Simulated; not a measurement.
# AuMg2, PBE: a self-consistent calculation at fixed positions

Program: an electronic-structure code (development build), plane waves with its own PAW datasets. The system is an isolated atom, molecule or cluster in a periodic box.

## Input

Lengths are in Å, energies in eV and positions fractional. Keys for the starting density, mixing and convergence are left out.

```yaml
crystal:
  lattice:
    - [14.176358, 0.0, 0.0]
    - [0.0, 14.176358, 0.0]
    - [0.0, 0.0, 14.176358]
  atoms:
    - { symbol: Au, position: [0.5, 0.5, 0.5] }
    - { symbol: Mg, position: [0.598577761, 0.374949092, 0.382729449] }
    - { symbol: Mg, position: [0.559033967, 0.647851961, 0.382729449] }
kpoints:
  mp_grid: { grid: [1, 1, 1], shift: [0.0, 0.0, 0.0] }
magnetization:
  spin_polarized: true
scf:
  occupations: { method: fermi_dirac, width: 0.0584 }
hamiltonian:
  pseudopotentials: { kind: paw }
  xc: pbe
basis:
  ecutwfc: 420
```

## Result

- Free energy: -16993.2313 eV per cell, -5664.4104 eV per atom (its zero depends on the PAW datasets)
- Energy extrapolated to zero smearing: -16993.2266 eV per cell
- Valence electrons: 39
- k-points at the start of the run: 1
- Spin: collinear
- Total spin moment of the cell: about 1.0 μB

Electrons near each atom are the smooth valence density's integral over a sphere (radii in Å: Au 1.40, Mg 1.40). The spheres may overlap, only waves up to 11 Å⁻¹ are summed, and the values aren't ionic charges. The spin moments are the program's own, from other spheres that don't overlap.

| Atom | Electrons | Spin moment, μB |
|---|---|---|
| Au 1 | 17.70 | 0.11 |
| Mg 2 | 8.70 | 0.09 |
| Mg 3 | 8.70 | 0.09 |

Long-wave Fourier components of the smooth valence density, as its integral over the cell times exp(-iG·r), in electrons:

| h k l | d, Å | Re | Im |
|---|---|---|---|
| 0 0 1 | 14.176 | -33.0 | -13.0 |
| 0 1 0 | 14.176 | -31.3 | 0.90 |
| 1 0 0 | 14.176 | -35.6 | 9.13 |
| 0 1 1 | 10.024 | 28.0 | 7.63 |
| 0 1 -1 | 10.024 | 26.8 | -8.93 |
| 1 0 1 | 10.024 | 36.5 | 4.50 |
| 1 0 -1 | 10.024 | 24.5 | -17.7 |
| 1 1 0 | 10.024 | 30.1 | -7.54 |
| 1 -1 0 | 10.024 | 27.8 | -4.31 |
| 1 1 1 | 8.185 | -31.4 | -2.33 |
| 1 1 -1 | 8.185 | -21.5 | 13.2 |
| 1 -1 1 | 8.185 | -27.6 | -3.17 |
| 1 -1 -1 | 8.185 | -22.0 | 9.41 |
| 0 0 2 | 7.088 | 19.2 | 18.0 |

This state isn't known to be the ground state.
